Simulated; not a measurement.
# O6KClAs4, a composed functional: a self-consistent calculation at fixed positions

Program: an electronic-structure code (development build), plane waves with its own PAW datasets. The cell is strained, with displaced atoms. It was generated, and needn't be a real material.

## Input

Lengths are in Å, energies in eV and positions fractional. Keys for the starting density, mixing and convergence are left out.

```yaml
crystal:
  lattice:
    - [5.304095, 0.052387, -0.059274]
    - [-2.606679, 4.485591, 0.003813]
    - [-0.100219, -0.050417, 8.934316]
  atoms:
    - { symbol: O, position: [0.507553, 0.018061, 0.309015] }
    - { symbol: O, position: [0.510211, 0.492094, 0.316871] }
    - { symbol: O, position: [0.995893, 0.49516, 0.311987] }
    - { symbol: O, position: [0.980422, 0.497074, 0.687492] }
    - { symbol: O, position: [0.511368, 0.497954, 0.690078] }
    - { symbol: O, position: [0.511245, 0.014884, 0.687068] }
    - { symbol: K, position: [0.981945, 0.9838, 0.498474] }
    - { symbol: Cl, position: [0.994422, 0.013144, 0.002965] }
    - { symbol: As, position: [0.343702, 0.678382, 0.20865] }
    - { symbol: As, position: [0.649594, 0.316975, 0.2043] }
    - { symbol: As, position: [0.345665, 0.691411, 0.797186] }
    - { symbol: As, position: [0.645583, 0.331695, 0.794004] }
kpoints:
  mp_grid: { grid: [4, 4, 2], shift: [0.5, 0.0, 0.5] }
magnetization:
  spin_polarized: false
scf:
  occupations: { method: fermi_dirac }
  lower_state_search: "off"
hamiltonian:
  pseudopotentials: { kind: paw }
  xc: { exchange: { rpbe: 0.15, slater: 0.85 }, correlation: lda }
basis:
  ecutwfc: 420
```

## Result

- Free energy: -25079.3439 eV per cell, -2089.9453 eV per atom (its zero depends on the PAW datasets)
- Energy extrapolated to zero smearing: -25079.3439 eV per cell
- Valence electrons: 112
- k-points at the start of the run: 16
- Spin: not polarised

Electrons near each atom are the smooth valence density's integral over a sphere (radii in Å: O 0.95, K 1.40, Cl 1.28, As 1.40). The spheres may overlap, only waves up to 11 Å⁻¹ are summed, and the values aren't ionic charges.

| Atom | Electrons |
|---|---|
| O 1 | 5.92 |
| O 2 | 5.77 |
| O 3 | 5.70 |
| O 4 | 5.68 |
| O 5 | 5.86 |
| O 6 | 5.85 |
| K 7 | 7.78 |
| Cl 8 | 6.12 |
| As 9 | 14.87 |
| As 10 | 15.61 |
| As 11 | 14.67 |
| As 12 | 15.83 |

Long-wave Fourier components of the smooth valence density, as its integral over the cell times exp(-iG·r), in electrons:

| h k l | d, Å | Re | Im |
|---|---|---|---|
| 0 0 1 | 8.932 | 0.61 | -0.26 |
| 1 0 0 | 4.611 | -26.8 | 2.50 |
| 1 -1 0 | 4.532 | -22.4 | -2.67 |
| 0 1 0 | 4.511 | -19.4 | -0.94 |
| 0 0 2 | 4.466 | -50.8 | 0.56 |
| 1 0 -1 | 4.140 | -4.40 | -0.91 |
| 1 -1 -1 | 4.064 | -5.35 | 0.27 |
| 1 0 1 | 4.056 | -5.69 | -1.92 |
| 0 1 -1 | 4.045 | -1.74 | -0.05 |
| 1 -1 1 | 4.020 | -2.70 | 1.38 |
| 0 1 1 | 4.009 | -3.73 | -0.67 |
| 1 0 -2 | 3.249 | 34.9 | 0.55 |
| 1 -1 -2 | 3.203 | 33.1 | 2.17 |
| 0 1 -2 | 3.191 | 31.0 | 1.45 |

This state isn't known to be the ground state.
